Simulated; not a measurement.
# S2CuLa, HSE06: a self-consistent calculation at fixed positions

Program: an electronic-structure code (development build), plane waves with its own PAW datasets. The cell is a known structure type with other elements put in, then strained and with its atoms displaced. It was generated, and needn't be a real material.

## Input

Lengths are in Å, energies in eV and positions fractional. Keys for the starting density, mixing and convergence are left out.

```yaml
crystal:
  lattice:
    - [2.021611, 3.384022, 0.004793]
    - [-1.986687, 3.363858, 0.010633]
    - [-0.009539, 0.014548, 6.734357]
  atoms:
    - { symbol: S, position: [0.35609, 0.254979, 0.768054], spin: 0.0 }
    - { symbol: S, position: [0.686345, 0.661556, 0.259713], spin: 0.0 }
    - { symbol: Cu, position: [0.311642, 0.381007, 0.386819], spin: 1.0 }
    - { symbol: La, position: [0.954639, 0.049817, 0.999702], spin: 0.0 }
kpoints:
  mp_grid: { grid: [3, 3, 2], shift: [0, 0, 0] }
magnetization:
  spin_polarized: true
scf:
  occupations: { method: methfessel_paxton, width: 0.1184 }
hamiltonian:
  pseudopotentials: { kind: paw }
  xc: hse06
basis:
  ecutwfc: 420
```

## Result

The hybrid ran on the mesh above. Its free energy and density were then corrected to a 5×5×3 mesh, by adding the change that a PBE run showed between the two meshes.

- Free energy: -14689.3226 eV per cell, -3672.3307 eV per atom (its zero depends on the PAW datasets)
- Valence electrons: 42
- k-points at the start of the run: 10
- Spin: collinear, with every site's spin moment under 0.01 μB

Electrons near each atom are the smooth valence density's integral over a sphere (radii in Å: S 1.32, Cu 1.40, La 1.40). The spheres may overlap, only waves up to 11 Å⁻¹ are summed, and the values aren't ionic charges.

| Atom | Electrons |
|---|---|
| S 1 | 5.48 |
| S 2 | 5.50 |
| Cu 3 | 18.39 |
| La 4 | 8.29 |

Long-wave Fourier components of the smooth valence density, as its integral over the cell times exp(-iG·r), in electrons:

| h k l | d, Å | Re | Im |
|---|---|---|---|
| 0 0 1 | 6.734 | -4.64 | -11.6 |
| 1 0 0 | 3.462 | -4.43 | -12.5 |
| 0 1 0 | 3.431 | -8.46 | -12.5 |
| 1 1 0 | 3.374 | -4.94 | 13.6 |
| 0 0 2 | 3.367 | 0.73 | 16.2 |
| 1 0 -1 | 3.079 | 12.2 | 8.12 |
| 1 0 1 | 3.078 | 3.85 | 14.1 |
| 0 1 1 | 3.063 | 10.8 | 14.3 |
| 0 1 -1 | 3.051 | 13.6 | -2.65 |
| 1 1 1 | 3.022 | 12.8 | -7.28 |
| 1 1 -1 | 3.011 | 2.63 | -13.0 |
| 1 0 -2 | 2.414 | -8.91 | 3.94 |
| 1 0 2 | 2.413 | 15.7 | -6.53 |
| 0 1 2 | 2.409 | 11.1 | -11.4 |

This state isn't known to be the ground state.
